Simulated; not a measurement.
# Co2MnSn, HSE06: a self-consistent calculation at fixed positions

Program: an electronic-structure code (development build), plane waves with its own PAW datasets. The cell is a known structure type with other elements put in, at an estimated volume. It was generated, and needn't be a real material.

## Input

Lengths are in Å, energies in eV and positions fractional. Keys for the starting density, mixing and convergence are left out.

```yaml
crystal:
  lattice:
    - [0.0, 3.048233, 3.048233]
    - [3.048233, 0.0, 3.048233]
    - [3.048233, 3.048233, 0.0]
  atoms:
    - { symbol: Co, position: [0.25, 0.25, 0.25] }
    - { symbol: Co, position: [0.75, 0.75, 0.75] }
    - { symbol: Mn, position: [0.0, 0.0, 0.0] }
    - { symbol: Sn, position: [0.5, 0.5, 0.5] }
kpoints:
  mp_grid: { grid: [3, 3, 3], shift: [0, 0, 0] }
magnetization:
  spin_polarized: false
scf:
  occupations: { method: fermi_dirac, width: 0.0541 }
hamiltonian:
  pseudopotentials: { kind: paw }
  xc: hse06
basis:
  ecutwfc: 420
```

## Result

The hybrid ran on the mesh above. Its free energy and density were then corrected to a 5×5×5 mesh, by adding the change that a PBE run showed between the two meshes.

- Free energy: -20169.5136 eV per cell, -5042.3784 eV per atom (its zero depends on the PAW datasets)
- Valence electrons: 63
- k-points at the start of the run: 4
- Spin: not polarised

Electrons near each atom are the smooth valence density's integral over a sphere (radii in Å: Co 1.39, Mn 1.40, Sn 1.40). The spheres may overlap, only waves up to 11 Å⁻¹ are summed, and the values aren't ionic charges.

| Atom | Electrons |
|---|---|
| Co 1 | 16.75 |
| Co 2 | 16.75 |
| Mn 3 | 14.40 |
| Sn 4 | 12.52 |

Long-wave Fourier components of the smooth valence density, as its integral over the cell times exp(-iG·r), in electrons:

| h k l | d, Å | Re | Im |
|---|---|---|---|
| 0 0 1 | 3.520 | 2.11 | 0.00 |
| 0 1 0 | 3.520 | 2.11 | 0.00 |
| 1 0 0 | 3.520 | 2.11 | 0.00 |
| 1 1 1 | 3.520 | 2.11 | 0.00 |
| 0 1 1 | 3.048 | -6.86 | 0.00 |
| 1 0 1 | 3.048 | -6.86 | 0.00 |
| 1 1 0 | 3.048 | -6.86 | 0.00 |
| 0 1 -1 | 2.155 | 34.2 | 0.00 |
| 1 0 -1 | 2.155 | 34.2 | 0.00 |
| 1 1 2 | 2.155 | 34.2 | 0.00 |
| 1 2 1 | 2.155 | 34.2 | 0.00 |
| 1 -1 0 | 2.155 | 34.2 | 0.00 |
| 2 1 1 | 2.155 | 34.2 | 0.00 |
| 0 1 2 | 1.838 | 2.18 | 0.00 |

This state isn't known to be the ground state.
